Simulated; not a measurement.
# TiCs2Br4O2, PBE: a self-consistent calculation at fixed positions

Program: an electronic-structure code (development build), plane waves with its own PAW datasets. The cell is a known structure type with other elements put in, then strained and with its atoms displaced. It was generated, and needn't be a real material.

## Input

Lengths are in Å, energies in eV and positions fractional. Keys for the starting density, mixing and convergence are left out.

```yaml
crystal:
  lattice:
    - [6.152857, 3.88106, 0.017878]
    - [6.19165, -3.941037, 0.088014]
    - [0.619353, 0.048915, -6.03122]
  atoms:
    - { symbol: Ti, position: [0.995318, 0.012393, 0.973159] }
    - { symbol: Cs, position: [0.353229, 0.318659, 0.283114] }
    - { symbol: Cs, position: [0.617932, 0.670045, 0.70148] }
    - { symbol: Br, position: [0.647276, 0.141237, 0.7873] }
    - { symbol: Br, position: [0.861585, 0.358204, 0.21868] }
    - { symbol: Br, position: [0.372374, 0.847726, 0.21893] }
    - { symbol: Br, position: [0.118356, 0.654139, 0.788386] }
    - { symbol: O, position: [0.130312, 0.118793, 0.794244] }
    - { symbol: O, position: [0.887293, 0.883221, 0.233395] }
kpoints:
  mp_grid: { grid: [3, 3, 3], shift: [0.5, 0.0, 0.5] }
magnetization:
  spin_polarized: false
scf:
  occupations: { method: fermi_dirac }
  lower_state_search: "off"
hamiltonian:
  pseudopotentials: { kind: paw }
  xc: pbe
basis:
  ecutwfc: 420
```

## Result

- Free energy: -26115.2431 eV per cell, -2901.6937 eV per atom (its zero depends on the PAW datasets)
- Energy extrapolated to zero smearing: -26115.0429 eV per cell
- Valence electrons: 70
- k-points at the start of the run: 14
- Spin: not polarised

Electrons near each atom are the smooth valence density's integral over a sphere (radii in Å: Ti 1.40, Cs 1.40, Br 1.40, O 0.95). The spheres may overlap, only waves up to 11 Å⁻¹ are summed, and the values aren't ionic charges.

| Atom | Electrons |
|---|---|
| Ti 1 | 11.25 |
| Cs 2 | 6.69 |
| Cs 3 | 6.69 |
| Br 4 | 6.04 |
| Br 5 | 5.99 |
| Br 6 | 5.99 |
| Br 7 | 6.00 |
| O 8 | 5.52 |
| O 9 | 5.32 |

Long-wave Fourier components of the smooth valence density, as its integral over the cell times exp(-iG·r), in electrons:

| h k l | d, Å | Re | Im |
|---|---|---|---|
| 0 1 0 | 6.633 | 12.8 | -0.56 |
| 1 0 0 | 6.564 | 9.95 | -0.02 |
| 1 1 0 | 6.145 | 10.6 | -1.22 |
| 0 0 1 | 6.036 | 13.7 | 1.25 |
| 1 0 1 | 4.594 | 11.5 | 0.83 |
| 0 1 1 | 4.546 | 9.59 | 0.05 |
| 1 1 1 | 4.523 | 12.3 | 1.76 |
| 0 1 -1 | 4.387 | 13.2 | -3.27 |
| 1 0 -1 | 4.306 | 12.4 | -1.77 |
| 1 1 -1 | 4.117 | 8.04 | -2.42 |
| 1 -1 0 | 3.910 | 10.8 | 0.87 |
| 1 2 0 | 3.646 | 10.1 | 0.83 |
| 2 1 0 | 3.612 | 8.75 | 3.34 |
| 0 2 0 | 3.316 | 0.36 | -1.54 |

This state isn't known to be the ground state.
